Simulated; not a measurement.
# CsF6RhRb2, PBE: a self-consistent calculation at fixed positions

Program: an electronic-structure code (development build), plane waves with its own PAW datasets. The cell is disordered. It was generated, and needn't be a real material.

## Input

Lengths are in Å, energies in eV and positions fractional. Keys for the starting density, mixing and convergence are left out.

```yaml
crystal:
  lattice:
    - [6.113352, -0.647421, 0.562868]
    - [-1.108622, 5.349471, 3.637269]
    - [0.071452, -1.166976, 5.327339]
  atoms:
    - { symbol: Cs, position: [0.278534, 0.711314, 0.309385] }
    - { symbol: F, position: [0.308531, 0.810328, 0.761212] }
    - { symbol: F, position: [0.959222, 0.143584, 0.693546] }
    - { symbol: F, position: [0.168927, 0.299461, 0.759157] }
    - { symbol: F, position: [0.041321, 0.920082, 0.934183] }
    - { symbol: F, position: [0.302963, 0.112915, 0.38235] }
    - { symbol: F, position: [0.298836, 0.09393, 0.84285] }
    - { symbol: Rh, position: [0.799225, 0.050808, 0.109466] }
    - { symbol: Rb, position: [0.687523, 0.347941, 0.419206] }
    - { symbol: Rb, position: [0.719508, 0.747086, 0.734667] }
kpoints:
  mp_grid: { grid: [3, 3, 4], shift: [0.0, 0.0, 0.5] }
magnetization:
  spin_polarized: false
scf:
  occupations: { method: fermi_dirac }
  lower_state_search: "off"
hamiltonian:
  pseudopotentials: { kind: paw }
  xc: pbe
basis:
  ecutwfc: 420
```

## Result

- Free energy: -23444.6808 eV per cell, -2344.4681 eV per atom (its zero depends on the PAW datasets)
- Energy extrapolated to zero smearing: -23444.4683 eV per cell
- Valence electrons: 86
- k-points at the start of the run: 18
- Spin: not polarised

Electrons near each atom are the smooth valence density's integral over a sphere (radii in Å: Cs 1.40, F 0.96, Rh 1.40, Rb 1.40). The spheres may overlap, only waves up to 11 Å⁻¹ are summed, and the values aren't ionic charges.

| Atom | Electrons |
|---|---|
| Cs 1 | 6.73 |
| F 2 | 6.63 |
| F 3 | 6.70 |
| F 4 | 6.62 |
| F 5 | 6.68 |
| F 6 | 6.61 |
| F 7 | 6.58 |
| Rh 8 | 15.89 |
| Rb 9 | 7.49 |
| Rb 10 | 7.50 |

Long-wave Fourier components of the smooth valence density, as its integral over the cell times exp(-iG·r), in electrons:

| h k l | d, Å | Re | Im |
|---|---|---|---|
| 1 0 0 | 5.901 | 8.65 | -3.77 |
| 0 1 0 | 5.888 | 29.3 | -7.12 |
| 0 0 1 | 4.957 | 5.67 | 11.2 |
| 0 1 1 | 4.877 | 14.0 | 6.33 |
| 1 -1 0 | 4.872 | 6.68 | 6.06 |
| 1 0 1 | 4.282 | 20.9 | 11.6 |
| 1 -1 -1 | 3.774 | 5.85 | -3.45 |
| 1 1 1 | 3.744 | 21.1 | 0.35 |
| 1 1 0 | 3.701 | 10.7 | -5.92 |
| 1 0 -1 | 3.445 | -3.14 | -1.92 |
| 1 -1 1 | 3.236 | 4.09 | 17.6 |
| 0 1 -1 | 3.210 | 16.0 | 2.52 |
| 0 2 1 | 3.145 | 5.82 | -14.2 |
| 2 -1 0 | 2.977 | -6.05 | 13.3 |

This state isn't known to be the ground state.
